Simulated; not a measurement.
# Zn2F6, PBEsol: a self-consistent calculation at fixed positions

Program: an electronic-structure code (development build), plane waves with its own PAW datasets. The cell is a known structure type with other elements put in, then strained and with its atoms displaced. It was generated, and needn't be a real material.

## Input

Lengths are in Å, energies in eV and positions fractional. Keys for the starting density, mixing and convergence are left out.

```yaml
crystal:
  lattice:
    - [2.272348, 3.471656, 0.027202]
    - [2.279445, -3.476364, -0.002701]
    - [-0.035935, -0.029102, -6.674279]
  atoms:
    - { symbol: Zn, position: [0.215163, 0.785877, 0.747699] }
    - { symbol: Zn, position: [0.782246, 0.213019, 0.249057] }
    - { symbol: F, position: [0.600877, 0.699847, 0.750297] }
    - { symbol: F, position: [0.706083, 0.602768, 0.25142] }
    - { symbol: F, position: [0.026946, 0.450677, 0.9297] }
    - { symbol: F, position: [0.040404, 0.444864, 0.564268] }
    - { symbol: F, position: [0.447351, 0.026672, 0.072321] }
    - { symbol: F, position: [0.439178, 0.02853, 0.429332] }
kpoints:
  mp_grid: { grid: [5, 5, 3], shift: [0.0, 0.0, 0.5] }
magnetization:
  spin_polarized: false
scf:
  occupations: { method: fermi_dirac }
  lower_state_search: "off"
hamiltonian:
  pseudopotentials: { kind: paw }
  xc: pbesol
basis:
  ecutwfc: 420
```

## Result

- Free energy: -11356.9739 eV per cell, -1419.6217 eV per atom (its zero depends on the PAW datasets)
- Energy extrapolated to zero smearing: -11356.7991 eV per cell
- Valence electrons: 66
- k-points at the start of the run: 38
- Spin: not polarised

Electrons near each atom are the smooth valence density's integral over a sphere (radii in Å: Zn 1.40, F 0.96). The spheres may overlap, only waves up to 11 Å⁻¹ are summed, and the values aren't ionic charges.

| Atom | Electrons |
|---|---|
| Zn 1 | 12.25 |
| Zn 2 | 12.38 |
| F 3 | 6.63 |
| F 4 | 6.63 |
| F 5 | 6.62 |
| F 6 | 6.62 |
| F 7 | 6.64 |
| F 8 | 6.61 |

Long-wave Fourier components of the smooth valence density, as its integral over the cell times exp(-iG·r), in electrons:

| h k l | d, Å | Re | Im |
|---|---|---|---|
| 0 0 1 | 6.674 | -0.27 | -0.32 |
| 0 1 0 | 3.811 | -2.21 | 3.51 |
| 1 0 0 | 3.804 | -2.33 | 2.76 |
| 1 -1 0 | 3.474 | -26.6 | -0.11 |
| 0 0 2 | 3.337 | -14.0 | -0.02 |
| 1 0 -1 | 3.324 | -18.3 | -5.52 |
| 0 1 -1 | 3.316 | 18.2 | 6.70 |
| 0 1 1 | 3.303 | -18.1 | -6.53 |
| 1 0 1 | 3.285 | 18.1 | 7.16 |
| 1 -1 -1 | 3.092 | 3.97 | -0.54 |
| 1 -1 1 | 3.071 | -4.64 | 0.20 |
| 1 0 -2 | 2.526 | 3.01 | -11.4 |
| 0 1 -2 | 2.516 | 1.80 | -10.2 |
| 0 1 2 | 2.505 | 1.86 | -11.2 |

This state isn't known to be the ground state.
